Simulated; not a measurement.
# Pt2Pr, r2SCAN: a self-consistent calculation at fixed positions

Program: an electronic-structure code (development build), plane waves with its own PAW datasets. The cell is a known structure type with other elements put in, at an estimated volume. It was generated, and needn't be a real material.

## Input

Lengths are in Å, energies in eV and positions fractional. Keys for the starting density, mixing and convergence are left out.

```yaml
crystal:
  lattice:
    - [0.0, 4.145819, 0.0]
    - [4.145819, 0.0, 0.0]
    - [2.07291, 2.07291, -4.830014]
  atoms:
    - { symbol: Pt, position: [0.75, 0.25, 0.5] }
    - { symbol: Pt, position: [0.25, 0.75, 0.5] }
    - { symbol: Pr, position: [0.0, 0.0, 0.0] }
kpoints:
  mp_grid: { grid: [5, 5, 4], shift: [0.0, 0.0, 0.0] }
magnetization:
  spin_polarized: false
scf:
  occupations: { method: fermi_dirac }
hamiltonian:
  pseudopotentials: { kind: paw }
  xc: r2scan
basis:
  ecutwfc: 500
```

## Result

- Free energy: -32022.5953 eV per cell, -10674.1984 eV per atom (its zero depends on the PAW datasets)
- Energy extrapolated to zero smearing: -32022.4041 eV per cell
- Valence electrons: 49
- k-points at the start of the run: 51 (the crystal's symmetry wasn't imposed)
- Spin: not polarised

Electrons near each atom are the smooth valence density's integral over a sphere (radii in Å: Pt 1.40, Pr 1.40). The spheres may overlap, only waves up to 11 Å⁻¹ are summed, and the values aren't ionic charges.

| Atom | Electrons |
|---|---|
| Pt 1 | 16.82 |
| Pt 2 | 16.82 |
| Pr 3 | 10.28 |

Long-wave Fourier components of the smooth valence density, as its integral over the cell times exp(-iG·r), in electrons:

| h k l | d, Å | Re | Im |
|---|---|---|---|
| 0 0 1 | 4.830 | -20.7 | 0.00 |
| 0 1 1 | 3.810 | 7.35 | 0.00 |
| 1 0 1 | 3.810 | 7.35 | 0.00 |
| 0 1 0 | 3.810 | 7.35 | 0.00 |
| 1 0 0 | 3.810 | 7.35 | 0.00 |
| 1 -1 0 | 2.932 | -15.7 | 0.00 |
| 1 1 1 | 2.932 | -15.7 | 0.00 |
| 0 1 2 | 2.543 | 4.26 | 0.00 |
| 1 0 2 | 2.543 | 4.26 | 0.00 |
| 0 1 -1 | 2.543 | 4.25 | 0.00 |
| 1 0 -1 | 2.543 | 4.26 | 0.00 |
| 1 1 2 | 2.506 | 22.1 | 0.00 |
| 1 -1 1 | 2.506 | 22.1 | 0.00 |
| 1 -1 -1 | 2.506 | 22.1 | 0.00 |

This state isn't known to be the ground state.
